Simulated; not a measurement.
# AlNSc3, PBE: a self-consistent calculation at fixed positions

Program: an electronic-structure code (development build), plane waves with its own PAW datasets. The cell is a known structure type with other elements put in, at an estimated volume. It was generated, and needn't be a real material.

## Input

Lengths are in Å, energies in eV and positions fractional. Keys for the starting density, mixing and convergence are left out.

```yaml
crystal:
  lattice:
    - [4.309417, 0.0, 0.0]
    - [0.0, 4.309417, 0.0]
    - [0.0, 0.0, 4.309417]
  atoms:
    - { symbol: Al, position: [0.0, 0.0, 0.0] }
    - { symbol: "N", position: [0.5, 0.5, 0.5] }
    - { symbol: Sc, position: [0.5, 0.5, 0.0] }
    - { symbol: Sc, position: [0.0, 0.5, 0.5] }
    - { symbol: Sc, position: [0.5, 0.0, 0.5] }
kpoints:
  mp_grid: { grid: [4, 4, 4], shift: [0.0, 0.0, 0.0] }
magnetization:
  spin_polarized: false
scf:
  occupations: { method: fermi_dirac }
  lower_state_search: "off"
hamiltonian:
  pseudopotentials: { kind: paw }
  xc: pbe
basis:
  ecutwfc: 420
```

## Result

- Free energy: -7334.2131 eV per cell, -1466.8426 eV per atom (its zero depends on the PAW datasets)
- Energy extrapolated to zero smearing: -7334.1761 eV per cell
- Valence electrons: 41
- k-points at the start of the run: 10
- Spin: not polarised

Electrons near each atom are the smooth valence density's integral over a sphere (radii in Å: Al 1.40, N 1.02, Sc 1.40). The spheres may overlap, only waves up to 11 Å⁻¹ are summed, and the values aren't ionic charges.

| Atom | Electrons |
|---|---|
| Al 1 | 2.16 |
| N 2 | 5.03 |
| Sc 3 | 9.87 |
| Sc 4 | 9.87 |
| Sc 5 | 9.87 |

Long-wave Fourier components of the smooth valence density, as its integral over the cell times exp(-iG·r), in electrons:

| h k l | d, Å | Re | Im |
|---|---|---|---|
| 0 0 1 | 4.309 | -10.9 | 0.00 |
| 0 1 0 | 4.309 | -10.9 | 0.00 |
| 1 0 0 | 4.309 | -10.9 | 0.00 |
| 0 1 1 | 3.047 | -2.34 | 0.00 |
| 0 1 -1 | 3.047 | -2.34 | 0.00 |
| 1 0 1 | 3.047 | -2.34 | 0.00 |
| 1 0 -1 | 3.047 | -2.34 | 0.00 |
| 1 1 0 | 3.047 | -2.34 | 0.00 |
| 1 -1 0 | 3.047 | -2.34 | 0.00 |
| 1 1 1 | 2.488 | 13.1 | 0.00 |
| 1 1 -1 | 2.488 | 13.1 | 0.00 |
| 1 -1 1 | 2.488 | 13.1 | 0.00 |
| 1 -1 -1 | 2.488 | 13.1 | 0.00 |
| 0 0 2 | 2.155 | 15.9 | 0.00 |

This state isn't known to be the ground state.
